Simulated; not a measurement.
# BaMg2Si2, PBE with spin-orbit coupling: a self-consistent calculation at fixed positions

Program: an electronic-structure code (development build), plane waves with its own PAW datasets. The cell matches entry 7222654 of the Crystallography Open Database, at 1.016 times its volume per atom.

## Input

Lengths are in Å, energies in eV and positions fractional. Keys for the starting density, mixing and convergence are left out.

```yaml
crystal:
  lattice:
    - [-2.3374965, 2.3374965, 5.57480349]
    - [2.3374965, -2.3374965, 5.57480349]
    - [2.3374965, 2.3374965, -5.57480349]
  atoms:
    - { symbol: Ba, position: [0.0, 0.0, 0.0] }
    - { symbol: Mg, position: [0.75, 0.25, 0.5] }
    - { symbol: Mg, position: [0.25, 0.75, 0.5] }
    - { symbol: Si, position: [0.388, 0.388, 0.0] }
    - { symbol: Si, position: [0.612, 0.612, 0.0] }
kpoints:
  mp_grid: { grid: [4, 4, 5], shift: [0.0, 0.0, 0.5] }
magnetization:
  noncollinear: true
  spin_orbit: true
scf:
  occupations: { method: fermi_dirac }
hamiltonian:
  pseudopotentials: { kind: paw_fr }
  xc: pbe
basis:
  ecutwfc: 420
```

## Result

- Free energy: -11075.3951 eV per cell, -2215.0790 eV per atom (its zero depends on the PAW datasets)
- Energy extrapolated to zero smearing: -11075.3697 eV per cell
- Valence electrons: 38
- k-points at the start of the run: 27
- Spin: spinor wavefunctions, with every site's spin moment under 0.01 μB

Electrons near each atom are the smooth valence density's integral over a sphere (radii in Å: Ba 1.40, Mg 1.40, Si 1.40). The spheres may overlap, only waves up to 11 Å⁻¹ are summed, and the values aren't ionic charges.

| Atom | Electrons |
|---|---|
| Ba 1 | 7.40 |
| Mg 2 | 8.96 |
| Mg 3 | 8.96 |
| Si 4 | 3.21 |
| Si 5 | 3.21 |

Long-wave Fourier components of the smooth valence density, as its integral over the cell times exp(-iG·r), in electrons:

| h k l | d, Å | Re | Im |
|---|---|---|---|
| 1 1 -1 | 5.575 | -9.60 | 0.00 |
| 0 1 0 | 4.311 | 2.21 | 0.00 |
| 0 1 -1 | 4.311 | 2.21 | 0.00 |
| 1 0 0 | 4.311 | 2.21 | 0.00 |
| 1 0 -1 | 4.311 | 2.21 | 0.00 |
| 0 0 1 | 3.306 | -8.07 | 0.00 |
| 1 -1 0 | 3.306 | -8.06 | 0.00 |
| 1 2 -2 | 2.909 | 4.38 | 0.00 |
| 1 2 -1 | 2.909 | 4.38 | 0.00 |
| 2 1 -2 | 2.909 | 4.38 | 0.00 |
| 2 1 -1 | 2.909 | 4.38 | 0.00 |
| 0 2 -1 | 2.843 | 17.2 | 0.00 |
| 1 1 0 | 2.843 | 17.2 | 0.00 |
| 1 1 -2 | 2.843 | 17.2 | 0.00 |

This state isn't known to be the ground state.
